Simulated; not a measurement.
# Ni2, a composed functional: a self-consistent calculation at fixed positions

Program: an electronic-structure code (development build), plane waves with its own PAW datasets. The cell is a known structure type with other elements put in, then strained and with its atoms displaced. It was generated, and needn't be a real material.

## Input

Lengths are in Å, energies in eV and positions fractional. Keys for the starting density, mixing and convergence are left out.

```yaml
crystal:
  lattice:
    - [0.090466, 2.578364, 2.617469]
    - [2.576295, 0.069132, 2.638802]
    - [2.586348, 2.60975, 0.05908]
  atoms:
    - { symbol: Ni, position: [0.256053, 0.24403, 0.261958] }
    - { symbol: Ni, position: [0.000729, 0.031031, 0.999064] }
kpoints:
  mp_grid: { grid: [6, 6, 6], shift: [0.0, 0.5, 0.0] }
magnetization:
  spin_polarized: false
scf:
  occupations: { method: cold, width: 0.0115 }
  lower_state_search: "off"
hamiltonian:
  pseudopotentials: { kind: paw }
  xc: { exchange: rpw86, correlation: pbe }
basis:
  ecutwfc: 420
```

## Result

- Free energy: -11731.8658 eV per cell, -5865.9329 eV per atom (its zero depends on the PAW datasets)
- Energy extrapolated to zero smearing: -11731.8659 eV per cell
- Valence electrons: 36
- k-points at the start of the run: 108
- Spin: not polarised

Electrons near each atom are the smooth valence density's integral over a sphere (radii in Å: Ni 1.38). The spheres may overlap, only waves up to 11 Å⁻¹ are summed, and the values aren't ionic charges.

| Atom | Electrons |
|---|---|
| Ni 1 | 17.71 |
| Ni 2 | 17.71 |

Long-wave Fourier components of the smooth valence density, as its integral over the cell times exp(-iG·r), in electrons:

| h k l | d, Å | Re | Im |
|---|---|---|---|
| 1 1 1 | 3.046 | 14.4 | 11.0 |
| 0 0 1 | 2.954 | 12.4 | -13.3 |
| 0 1 0 | 2.937 | 13.7 | -16.0 |
| 1 0 0 | 2.904 | 12.8 | -13.4 |
| 1 1 0 | 2.597 | -0.25 | -2.47 |
| 1 0 1 | 2.558 | 0.08 | 1.44 |
| 0 1 1 | 2.534 | -0.21 | -1.86 |
| 1 2 1 | 1.842 | 18.8 | -4.07 |
| 1 1 2 | 1.836 | 19.2 | -3.28 |
| 2 1 1 | 1.835 | 19.2 | -3.02 |
| 0 1 -1 | 1.810 | 19.0 | -0.84 |
| 1 0 -1 | 1.786 | 19.0 | 0.25 |
| 1 -1 0 | 1.766 | 18.6 | 1.07 |
| 2 2 1 | 1.586 | 7.08 | -11.5 |

This state isn't known to be the ground state.
